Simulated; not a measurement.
# Ti2As2Te2, r2SCAN: a self-consistent calculation at fixed positions

Program: an electronic-structure code (development build), plane waves with its own PAW datasets. The cell is strained, with displaced atoms. It was generated, and needn't be a real material.

## Input

Lengths are in Å, energies in eV and positions fractional. Keys for the starting density, mixing and convergence are left out.

```yaml
crystal:
  lattice:
    - [0.015545, 5.407646, -0.048042]
    - [3.545085, 0.010581, 0.068944]
    - [1.656879, 2.767661, -6.503919]
  atoms:
    - { symbol: Ti, position: [0.122238, 0.615237, 0.761547] }
    - { symbol: Ti, position: [0.869154, 0.397671, 0.239614] }
    - { symbol: As, position: [0.259917, 0.008907, 0.997452] }
    - { symbol: As, position: [0.741943, 0.999602, 0.997239] }
    - { symbol: Te, position: [0.289086, 0.281723, 0.421057] }
    - { symbol: Te, position: [0.710568, 0.719208, 0.582975] }
kpoints:
  mp_grid: { grid: [4, 5, 3], shift: [0.0, 0.5, 0.5] }
magnetization:
  spin_polarized: false
scf:
  occupations: { method: fermi_dirac }
  lower_state_search: "off"
hamiltonian:
  pseudopotentials: { kind: paw }
  xc: r2scan
basis:
  ecutwfc: 500
```

## Result

- Free energy: -28731.8900 eV per cell, -4788.6483 eV per atom (its zero depends on the PAW datasets)
- Energy extrapolated to zero smearing: -28731.8621 eV per cell
- Valence electrons: 86
- k-points at the start of the run: 31
- Spin: not polarised

Electrons near each atom are the smooth valence density's integral over a sphere (radii in Å: Ti 1.40, As 1.40, Te 1.40). The spheres may overlap, only waves up to 11 Å⁻¹ are summed, and the values aren't ionic charges.

| Atom | Electrons |
|---|---|
| Ti 1 | 10.81 |
| Ti 2 | 10.77 |
| As 3 | 14.11 |
| As 4 | 14.13 |
| Te 5 | 14.18 |
| Te 6 | 14.17 |

Long-wave Fourier components of the smooth valence density, as its integral over the cell times exp(-iG·r), in electrons:

| h k l | d, Å | Re | Im |
|---|---|---|---|
| 0 0 1 | 6.510 | 4.15 | 0.76 |
| 1 0 1 | 5.026 | 6.72 | 0.41 |
| 1 0 0 | 4.962 | 5.90 | 0.36 |
| 0 1 0 | 3.453 | 5.30 | -0.06 |
| 1 0 2 | 3.415 | 3.80 | -0.56 |
| 0 1 1 | 3.386 | 4.45 | 0.36 |
| 1 0 -1 | 3.355 | 2.48 | -0.11 |
| 0 0 2 | 3.255 | 16.5 | 0.55 |
| 1 1 1 | 2.972 | 2.53 | 0.00 |
| 1 -1 0 | 2.955 | 3.84 | -0.91 |
| 0 1 -1 | 2.798 | 38.4 | -1.00 |
| 1 -1 1 | 2.734 | -18.4 | -0.04 |
| 1 1 0 | 2.727 | -18.3 | 0.11 |
| 2 0 1 | 2.704 | 11.5 | 0.40 |

This state isn't known to be the ground state.
